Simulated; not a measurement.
# O2, PBE: a self-consistent calculation at fixed positions

Program: an electronic-structure code (development build), plane waves with its own PAW datasets. The system is an isolated atom, molecule or cluster in a periodic box.

## Input

Lengths are in Å, energies in eV and positions fractional. Keys for the starting density, mixing and convergence are left out.

```yaml
crystal:
  lattice:
    - [9.192911, 0.0, 0.0]
    - [0.0, 8.648576, 0.0]
    - [0.0, 0.0, 9.777427]
  atoms:
    - { symbol: O, position: [0.457631541, 0.482234354, 0.445498013], spin: 1.0 }
    - { symbol: O, position: [0.542368459, 0.517765646, 0.554501987], spin: 1.0 }
kpoints:
  mp_grid: { grid: [1, 1, 1], shift: [0.0, 0.0, 0.0] }
magnetization:
  spin_polarized: true
scf:
  occupations: { method: fermi_dirac, width: 0.0789 }
hamiltonian:
  pseudopotentials: { kind: paw }
  xc: pbe
basis:
  ecutwfc: 420
```

## Result

- Free energy: -1129.4484 eV per cell, -564.7242 eV per atom (its zero depends on the PAW datasets)
- Energy extrapolated to zero smearing: -1129.4484 eV per cell
- Valence electrons: 12
- k-points at the start of the run: 1
- Spin: collinear
- Total spin moment of the cell: about 2.0 μB

Electrons near each atom are the smooth valence density's integral over a sphere (radii in Å: O 0.95). The spheres may overlap, only waves up to 11 Å⁻¹ are summed, and the values aren't ionic charges. The spin moments are the program's own, from other spheres that don't overlap.

| Atom | Electrons | Spin moment, μB |
|---|---|---|
| O 1 | 5.50 | 0.65 |
| O 2 | 5.50 | 0.65 |

Long-wave Fourier components of the smooth valence density, as its integral over the cell times exp(-iG·r), in electrons:

| h k l | d, Å | Re | Im |
|---|---|---|---|
| 0 0 1 | 9.777 | -10.9 | 0.00 |
| 1 0 0 | 9.193 | -11.1 | 0.00 |
| 0 1 0 | 8.649 | -11.4 | 0.00 |
| 1 0 1 | 6.697 | 9.11 | 0.00 |
| 1 0 -1 | 6.697 | 11.1 | 0.00 |
| 0 1 1 | 6.478 | 9.93 | 0.00 |
| 0 1 -1 | 6.478 | 10.8 | 0.00 |
| 1 1 0 | 6.299 | 10.2 | 0.00 |
| 1 -1 0 | 6.299 | 10.9 | 0.00 |
| 1 1 1 | 5.295 | -7.98 | 0.00 |
| 1 1 -1 | 5.295 | -10.6 | 0.00 |
| 1 -1 1 | 5.295 | -9.34 | 0.00 |
| 1 -1 -1 | 5.295 | -10.4 | 0.00 |
| 0 0 2 | 4.889 | 8.05 | 0.00 |

This state isn't known to be the ground state.
